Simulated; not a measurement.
# Fe2Ti2O6, r2SCAN: a self-consistent calculation at fixed positions

Program: an electronic-structure code (development build), plane waves with its own PAW datasets. The cell matches entry 9010912 of the Crystallography Open Database, at 1.002 times its volume per atom.

## Input

Lengths are in Å, energies in eV and positions fractional. Keys for the starting density, mixing and convergence are left out.

```yaml
crystal:
  lattice:
    - [2.54601283, 1.46994324, 4.70062392]
    - [-2.54601283, 1.46994324, 4.70062392]
    - [0.0, -2.93988649, 4.70062392]
  atoms:
    - { symbol: Fe, position: [0.35543, 0.35543, 0.35543] }
    - { symbol: Fe, position: [0.64457, 0.64457, 0.64457] }
    - { symbol: Ti, position: [0.14643, 0.14643, 0.14643] }
    - { symbol: Ti, position: [0.85357, 0.85357, 0.85357] }
    - { symbol: O, position: [0.56215, 0.95132, 0.22147] }
    - { symbol: O, position: [0.22147, 0.56215, 0.95132] }
    - { symbol: O, position: [0.95132, 0.22147, 0.56215] }
    - { symbol: O, position: [0.43785, 0.04868, 0.77853] }
    - { symbol: O, position: [0.77853, 0.43785, 0.04868] }
    - { symbol: O, position: [0.04868, 0.77853, 0.43785] }
kpoints:
  mp_grid: { grid: [4, 4, 4], shift: [0.5, 0.5, 0.5] }
magnetization:
  spin_polarized: false
scf:
  occupations: { method: fermi_dirac }
  lower_state_search: "off"
hamiltonian:
  pseudopotentials: { kind: paw }
  xc: r2scan
basis:
  ecutwfc: 500
```

## Result

- Free energy: -17398.1973 eV per cell, -1739.8197 eV per atom (its zero depends on the PAW datasets)
- Energy extrapolated to zero smearing: -17398.1875 eV per cell
- Valence electrons: 92
- k-points at the start of the run: 12
- Spin: not polarised

Electrons near each atom are the smooth valence density's integral over a sphere (radii in Å: Fe 1.40, Ti 1.40, O 0.95). The spheres may overlap, only waves up to 11 Å⁻¹ are summed, and the values aren't ionic charges.

| Atom | Electrons |
|---|---|
| Fe 1 | 15.51 |
| Fe 2 | 15.51 |
| Ti 3 | 11.98 |
| Ti 4 | 11.98 |
| O 5 | 5.76 |
| O 6 | 5.76 |
| O 7 | 5.76 |
| O 8 | 5.76 |
| O 9 | 5.76 |
| O 10 | 5.76 |

Long-wave Fourier components of the smooth valence density, as its integral over the cell times exp(-iG·r), in electrons:

| h k l | d, Å | Re | Im |
|---|---|---|---|
| 1 1 1 | 4.701 | 4.56 | 0.00 |
| 0 0 1 | 4.209 | -3.32 | 0.00 |
| 0 1 0 | 4.209 | -3.32 | 0.00 |
| 1 0 0 | 4.209 | -3.32 | 0.00 |
| 0 1 1 | 3.739 | -13.7 | 0.00 |
| 1 0 1 | 3.739 | -13.7 | 0.00 |
| 1 1 0 | 3.739 | -13.7 | 0.00 |
| 1 1 2 | 2.754 | -28.1 | 0.00 |
| 1 2 1 | 2.754 | -28.1 | 0.00 |
| 2 1 1 | 2.754 | -28.1 | 0.00 |
| 0 1 -1 | 2.546 | 21.6 | 0.00 |
| 1 0 -1 | 2.546 | 21.6 | 0.00 |
| 1 -1 0 | 2.546 | 21.6 | 0.00 |
| 1 2 2 | 2.376 | 0.92 | 0.00 |

This state isn't known to be the ground state.
